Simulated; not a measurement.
# Br4Os, PBE: a self-consistent calculation at fixed positions

Program: an electronic-structure code (development build), plane waves with its own PAW datasets. The cell is a known structure type with other elements put in, at an estimated volume. It was generated, and needn't be a real material.

## Input

Lengths are in Å, energies in eV and positions fractional. Keys for the starting density, mixing and convergence are left out.

```yaml
crystal:
  lattice:
    - [4.223771, 4.435252, 0.0]
    - [4.223771, -4.435252, 0.0]
    - [0.0, 0.0, -3.792817]
  atoms:
    - { symbol: Br, position: [0.1894, 0.8106, 0.5] }
    - { symbol: Br, position: [0.8106, 0.1894, 0.5] }
    - { symbol: Os, position: [0.0, 0.0, 0.0] }
    - { symbol: Br, position: [0.2852, 0.2852, 0.0] }
    - { symbol: Br, position: [0.7148, 0.7148, 0.0] }
kpoints:
  mp_grid: { grid: [3, 3, 5], shift: [0.5, 0.5, 0.5] }
magnetization:
  spin_polarized: false
scf:
  occupations: { method: fermi_dirac }
  lower_state_search: "off"
hamiltonian:
  pseudopotentials: { kind: paw }
  xc: pbe
basis:
  ecutwfc: 420
```

## Result

- Free energy: -22517.7432 eV per cell, -4503.5486 eV per atom (its zero depends on the PAW datasets)
- Energy extrapolated to zero smearing: -22517.6421 eV per cell
- Valence electrons: 44
- k-points at the start of the run: 12
- Spin: not polarised

Electrons near each atom are the smooth valence density's integral over a sphere (radii in Å: Br 1.40, Os 1.40). The spheres may overlap, only waves up to 11 Å⁻¹ are summed, and the values aren't ionic charges.

| Atom | Electrons |
|---|---|
| Br 1 | 6.11 |
| Br 2 | 6.11 |
| Os 3 | 14.80 |
| Br 4 | 6.08 |
| Br 5 | 6.08 |

Long-wave Fourier components of the smooth valence density, as its integral over the cell times exp(-iG·r), in electrons:

| h k l | d, Å | Re | Im |
|---|---|---|---|
| 0 1 0 | 6.117 | 15.4 | 0.00 |
| 1 0 0 | 6.117 | 15.4 | 0.00 |
| 1 -1 0 | 4.435 | 14.6 | 0.00 |
| 1 1 0 | 4.224 | 12.3 | 0.00 |
| 0 0 1 | 3.793 | 10.9 | 0.00 |
| 0 1 1 | 3.224 | 5.91 | 0.00 |
| 0 1 -1 | 3.224 | 5.91 | 0.00 |
| 1 0 1 | 3.224 | 5.91 | 0.00 |
| 1 0 -1 | 3.224 | 5.91 | 0.00 |
| 0 2 0 | 3.059 | -0.25 | 0.00 |
| 2 0 0 | 3.059 | -0.25 | 0.00 |
| 1 -1 1 | 2.883 | 17.6 | 0.00 |
| 1 -1 -1 | 2.883 | 17.6 | 0.00 |
| 1 1 1 | 2.822 | -1.08 | 0.00 |

This state isn't known to be the ground state.
